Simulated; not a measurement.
# Li4Tl4As6, r2SCAN: a self-consistent calculation at fixed positions

Program: an electronic-structure code (development build), plane waves with its own PAW datasets. The cell is a known structure type with other elements put in, at an estimated volume, with no exact symmetry. It was generated, and needn't be a real material.

## Input

Lengths are in Å, energies in eV and positions fractional. Keys for the starting density, mixing and convergence are left out.

```yaml
crystal:
  lattice:
    - [0.02448303, 4.04303494, 0.00808403]
    - [7.65563575, -1.97509778, 0.04946295]
    - [-1.02888632, 1.99737535, -9.23448607]
  atoms:
    - { symbol: Li, position: [0.330295, 0.898587, 0.293981] }
    - { symbol: Li, position: [0.63844, 0.12322, 0.641966] }
    - { symbol: Li, position: [0.40284, 0.745423, 0.919602] }
    - { symbol: Li, position: [0.608167, 0.313522, 0.024502] }
    - { symbol: Tl, position: [0.043179, 0.708613, 0.683559] }
    - { symbol: Tl, position: [0.927825, 0.257092, 0.327353] }
    - { symbol: Tl, position: [0.433125, 0.492959, 0.674812] }
    - { symbol: Tl, position: [0.653123, 0.540854, 0.356418] }
    - { symbol: As, position: [0.104298, 0.042983, 0.885975] }
    - { symbol: As, position: [0.915427, 0.978155, 0.150584] }
    - { symbol: As, position: [0.225755, 0.521977, 0.200937] }
    - { symbol: As, position: [0.876862, 0.455096, 0.803797] }
    - { symbol: As, position: [0.376971, 0.24171, 0.458279] }
    - { symbol: As, position: [0.616645, 0.784885, 0.54173] }
kpoints:
  mp_grid: { grid: [5, 3, 2], shift: [0.0, 0.0, 0.5] }
magnetization:
  spin_polarized: false
scf:
  occupations: { method: fermi_dirac }
  lower_state_search: "off"
hamiltonian:
  pseudopotentials: { kind: paw }
  xc: r2scan
basis:
  ecutwfc: 500
```

## Result

- Free energy: -75834.5915 eV per cell, -5416.7565 eV per atom (its zero depends on the PAW datasets)
- Energy extrapolated to zero smearing: -75834.5569 eV per cell
- Valence electrons: 154
- k-points at the start of the run: 15
- Spin: not polarised

Electrons near each atom are the smooth valence density's integral over a sphere (radii in Å: Li 1.40, Tl 1.40, As 1.40). The spheres may overlap, only waves up to 11 Å⁻¹ are summed, and the values aren't ionic charges.

| Atom | Electrons |
|---|---|
| Li 1 | 2.66 |
| Li 2 | 2.55 |
| Li 3 | 2.44 |
| Li 4 | 2.53 |
| Tl 5 | 11.87 |
| Tl 6 | 11.89 |
| Tl 7 | 11.96 |
| Tl 8 | 11.81 |
| As 9 | 13.88 |
| As 10 | 14.09 |
| As 11 | 14.39 |
| As 12 | 14.65 |
| As 13 | 14.65 |
| As 14 | 14.49 |

Long-wave Fourier components of the smooth valence density, as its integral over the cell times exp(-iG·r), in electrons:

| h k l | d, Å | Re | Im |
|---|---|---|---|
| 0 0 1 | 9.231 | -20.0 | -0.37 |
| 0 1 0 | 7.613 | -19.4 | -2.14 |
| 0 1 -1 | 6.249 | 29.2 | 3.11 |
| 0 1 1 | 5.558 | 2.91 | -7.04 |
| 0 0 2 | 4.615 | -19.6 | 3.64 |
| 0 1 -2 | 4.173 | -0.87 | -1.23 |
| 1 0 0 | 3.860 | 9.90 | -0.04 |
| 1 -1 1 | 3.833 | 14.8 | -6.54 |
| 1 0 1 | 3.807 | 28.4 | -5.17 |
| 0 2 0 | 3.807 | 17.2 | -1.71 |
| 1 -1 0 | 3.792 | 21.5 | 3.90 |
| 0 1 2 | 3.754 | 49.6 | -3.82 |
| 0 2 -1 | 3.677 | 36.1 | 3.07 |
| 0 2 1 | 3.380 | 35.2 | -1.94 |

This state isn't known to be the ground state.
